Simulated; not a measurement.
# Cs4Sn2Tl4, r2SCAN: a self-consistent calculation at fixed positions

Program: an electronic-structure code (development build), plane waves with its own PAW datasets. The cell is a known structure type with other elements put in, then strained and with its atoms displaced. It was generated, and needn't be a real material.

## Input

Lengths are in Å, energies in eV and positions fractional. Keys for the starting density, mixing and convergence are left out.

```yaml
crystal:
  lattice:
    - [0.004594, -0.008794, 7.298657]
    - [7.340929, -3.915636, 3.658674]
    - [7.342361, 3.926934, -3.649426]
  atoms:
    - { symbol: Cs, position: [0.308009, 0.013668, 0.68234] }
    - { symbol: Cs, position: [0.684979, 0.965375, 0.313214] }
    - { symbol: Cs, position: [0.146025, 0.721577, 0.023282] }
    - { symbol: Cs, position: [0.844827, 0.291881, 0.999982] }
    - { symbol: Sn, position: [0.271274, 0.489302, 0.520336] }
    - { symbol: Sn, position: [0.722731, 0.520554, 0.49322] }
    - { symbol: Tl, position: [0.358341, 0.743933, 0.439091] }
    - { symbol: Tl, position: [0.656865, 0.265242, 0.54952] }
    - { symbol: Tl, position: [0.155424, 0.437956, 0.770805] }
    - { symbol: Tl, position: [0.803349, 0.613465, 0.18544] }
kpoints:
  mp_grid: { grid: [4, 3, 3], shift: [0.5, 0.5, 0.0] }
magnetization:
  spin_polarized: false
scf:
  occupations: { method: fermi_dirac }
  lower_state_search: "off"
hamiltonian:
  pseudopotentials: { kind: paw }
  xc: r2scan
basis:
  ecutwfc: 500
```

## Result

- Free energy: -80652.8792 eV per cell, -8065.2879 eV per atom (its zero depends on the PAW datasets)
- Energy extrapolated to zero smearing: -80652.7825 eV per cell
- Valence electrons: 116
- k-points at the start of the run: 18
- Spin: not polarised

Electrons near each atom are the smooth valence density's integral over a sphere (radii in Å: Cs 1.40, Sn 1.40, Tl 1.40). The spheres may overlap, only waves up to 11 Å⁻¹ are summed, and the values aren't ionic charges.

| Atom | Electrons |
|---|---|
| Cs 1 | 6.69 |
| Cs 2 | 6.70 |
| Cs 3 | 6.70 |
| Cs 4 | 6.69 |
| Sn 5 | 12.52 |
| Sn 6 | 12.72 |
| Tl 7 | 11.67 |
| Tl 8 | 11.56 |
| Tl 9 | 11.42 |
| Tl 10 | 11.34 |

Long-wave Fourier components of the smooth valence density, as its integral over the cell times exp(-iG·r), in electrons:

| h k l | d, Å | Re | Im |
|---|---|---|---|
| 0 1 1 | 7.342 | 35.2 | -2.02 |
| 0 0 1 | 6.916 | -31.9 | 0.01 |
| 0 1 0 | 6.907 | -34.8 | 4.95 |
| 1 1 0 | 6.539 | 3.20 | -1.55 |
| 1 0 -1 | 6.532 | 2.70 | -0.54 |
| 1 1 -1 | 5.346 | -5.92 | 0.40 |
| 1 0 0 | 5.334 | -4.05 | 1.79 |
| 1 0 -2 | 4.322 | -17.0 | 5.65 |
| 1 2 0 | 4.322 | 13.3 | -5.11 |
| 1 1 1 | 4.319 | -17.9 | -0.17 |
| 1 -1 -1 | 4.311 | 7.46 | 1.19 |
| 0 1 2 | 4.154 | -23.0 | 3.29 |
| 0 2 1 | 4.148 | -27.2 | 5.58 |
| 1 2 1 | 4.067 | 4.06 | 2.35 |

This state isn't known to be the ground state.
